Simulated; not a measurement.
# Hg2In4S8, PBE: a self-consistent calculation at fixed positions

Program: an electronic-structure code (development build), plane waves with its own PAW datasets. The cell is strained, with displaced atoms. It was generated, and needn't be a real material.

## Input

Lengths are in Å, energies in eV and positions fractional. Keys for the starting density, mixing and convergence are left out.

```yaml
crystal:
  lattice:
    - [0.008843, 5.464537, 5.432853]
    - [5.453104, -0.032873, 5.474568]
    - [5.400655, 5.453802, 0.019577]
  atoms:
    - { symbol: Hg, position: [0.002598, 0.007276, 0.003077] }
    - { symbol: Hg, position: [0.253368, 0.27139, 0.254109] }
    - { symbol: In, position: [0.636946, 0.60668, 0.645504] }
    - { symbol: In, position: [0.146861, 0.615553, 0.602089] }
    - { symbol: In, position: [0.621756, 0.62839, 0.069194] }
    - { symbol: In, position: [0.607634, 0.110059, 0.653569] }
    - { symbol: S, position: [0.411253, 0.386406, 0.382448] }
    - { symbol: S, position: [0.377137, 0.896795, 0.855997] }
    - { symbol: S, position: [0.353509, 0.387169, 0.896724] }
    - { symbol: S, position: [0.863414, 0.411018, 0.837841] }
    - { symbol: S, position: [0.826684, 0.387731, 0.411941] }
    - { symbol: S, position: [0.83245, 0.837781, 0.836628] }
    - { symbol: S, position: [0.39594, 0.84535, 0.375761] }
    - { symbol: S, position: [0.867276, 0.842957, 0.412423] }
kpoints:
  mp_grid: { grid: [3, 3, 3], shift: [0.5, 0.0, 0.5] }
magnetization:
  spin_polarized: false
scf:
  occupations: { method: fermi_dirac }
  lower_state_search: "off"
hamiltonian:
  pseudopotentials: { kind: paw }
  xc: pbe
basis:
  ecutwfc: 420
```

## Result

- Free energy: -57237.8458 eV per cell, -4088.4176 eV per atom (its zero depends on the PAW datasets)
- Energy extrapolated to zero smearing: -57237.8449 eV per cell
- Valence electrons: 140
- k-points at the start of the run: 14
- Spin: not polarised

Electrons near each atom are the smooth valence density's integral over a sphere (radii in Å: Hg 1.40, In 1.40, S 1.32). The spheres may overlap, only waves up to 11 Å⁻¹ are summed, and the values aren't ionic charges.

| Atom | Electrons |
|---|---|
| Hg 1 | 18.57 |
| Hg 2 | 18.69 |
| In 3 | 11.59 |
| In 4 | 11.47 |
| In 5 | 11.62 |
| In 6 | 11.57 |
| S 7 | 5.42 |
| S 8 | 5.50 |
| S 9 | 5.44 |
| S 10 | 5.52 |
| S 11 | 5.30 |
| S 12 | 5.56 |
| S 13 | 5.24 |
| S 14 | 5.35 |

Long-wave Fourier components of the smooth valence density, as the integral over the cell of the density times exp(-iG·r), in electrons:

| h k l | d, Å | Re | Im |
|---|---|---|---|
| 0 1 0 | 6.339 | -4.30 | 0.12 |
| 1 1 1 | 6.288 | 6.96 | -7.16 |
| 1 0 0 | 6.274 | -3.32 | -0.60 |
| 0 0 1 | 6.258 | 1.67 | 5.14 |
| 1 0 1 | 5.475 | -8.69 | -1.28 |
| 1 1 0 | 5.444 | -3.19 | 0.56 |
| 0 1 1 | 5.422 | -0.68 | 0.55 |
| 1 -1 0 | 3.868 | 29.8 | 0.38 |
| 0 1 -1 | 3.868 | 30.7 | -1.07 |
| 1 2 1 | 3.863 | 30.1 | -6.37 |
| 2 1 1 | 3.853 | 31.0 | 0.82 |
| 1 1 2 | 3.837 | 32.8 | -7.22 |
| 1 0 -1 | 3.820 | 30.4 | 3.57 |
| 1 -1 1 | 3.311 | 29.0 | -21.4 |

This state isn't known to be the ground state.
